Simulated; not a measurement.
# Cd4Sb4Na4, PBEsol with spin-orbit coupling: a self-consistent calculation at fixed positions

Program: an electronic-structure code (development build), plane waves with its own PAW datasets. The cell is a known structure type with other elements put in, at an estimated volume. It was generated, and needn't be a real material.

## Input

Lengths are in Å, energies in eV and positions fractional. Keys for the starting density, mixing and convergence are left out.

```yaml
crystal:
  lattice:
    - [7.811045, 0.0, 0.0]
    - [0.0, 4.609713, 0.0]
    - [0.0, 0.0, 8.293565]
  atoms:
    - { symbol: Cd, position: [0.3498, 0.75, 0.0745] }
    - { symbol: Cd, position: [0.1502, 0.25, 0.5745] }
    - { symbol: Cd, position: [0.8498, 0.75, 0.4255] }
    - { symbol: Cd, position: [0.6502, 0.25, 0.9255] }
    - { symbol: Sb, position: [0.7209, 0.75, 0.1092] }
    - { symbol: Sb, position: [0.7791, 0.25, 0.6092] }
    - { symbol: Sb, position: [0.2209, 0.75, 0.3908] }
    - { symbol: Sb, position: [0.2791, 0.25, 0.8908] }
    - { symbol: Na, position: [0.4839, 0.75, 0.6732] }
    - { symbol: Na, position: [0.0161, 0.25, 0.1732] }
    - { symbol: Na, position: [0.9839, 0.75, 0.8268] }
    - { symbol: Na, position: [0.5161, 0.25, 0.3268] }
kpoints:
  mp_grid: { grid: [3, 4, 2], shift: [0.0, 0.5, 0.5] }
magnetization:
  noncollinear: true
  spin_orbit: true
scf:
  occupations: { method: methfessel_paxton, width: 0.0267 }
hamiltonian:
  pseudopotentials: { kind: paw_fr }
  xc: pbesol
basis:
  ecutwfc: 420
```

## Result

- Free energy: -64296.0393 eV per cell, -5358.0033 eV per atom (its zero depends on the PAW datasets)
- Energy extrapolated to zero smearing: -64296.0393 eV per cell
- Valence electrons: 176
- k-points at the start of the run: 4
- Spin: spinor wavefunctions, with every site's spin moment under 0.01 μB

Electrons near each atom are the smooth valence density's integral over a sphere (radii in Å: Cd 1.40, Sb 1.40, Na 1.40). The spheres may overlap, only waves up to 11 Å⁻¹ are summed, and the values aren't ionic charges.

| Atom | Electrons |
|---|---|
| Cd 1 | 18.80 |
| Cd 2 | 18.80 |
| Cd 3 | 18.80 |
| Cd 4 | 18.80 |
| Sb 5 | 13.24 |
| Sb 6 | 13.24 |
| Sb 7 | 13.24 |
| Sb 8 | 13.24 |
| Na 9 | 8.26 |
| Na 10 | 8.26 |
| Na 11 | 8.26 |
| Na 12 | 8.26 |

Long-wave Fourier components of the smooth valence density, as its integral over the cell times exp(-iG·r), in electrons:

| h k l | d, Å | Re | Im |
|---|---|---|---|
| 1 0 1 | 5.686 | -29.3 | 0.00 |
| 1 0 -1 | 5.686 | -29.3 | 0.00 |
| 0 0 2 | 4.147 | 29.8 | 0.00 |
| 0 1 1 | 4.029 | 30.3 | 0.00 |
| 0 1 -1 | 4.029 | -30.3 | 0.00 |
| 2 0 0 | 3.905 | -31.1 | 0.00 |
| 1 0 2 | 3.663 | -1.81 | 0.00 |
| 1 0 -2 | 3.663 | 1.81 | 0.00 |
| 1 1 1 | 3.581 | 10.8 | 0.00 |
| 1 1 -1 | 3.581 | 10.8 | 0.00 |
| 1 -1 1 | 3.581 | -10.8 | 0.00 |
| 1 -1 -1 | 3.581 | -10.8 | 0.00 |
| 2 0 1 | 3.533 | 11.2 | 0.00 |
| 2 0 -1 | 3.533 | -11.2 | 0.00 |

This state isn't known to be the ground state.
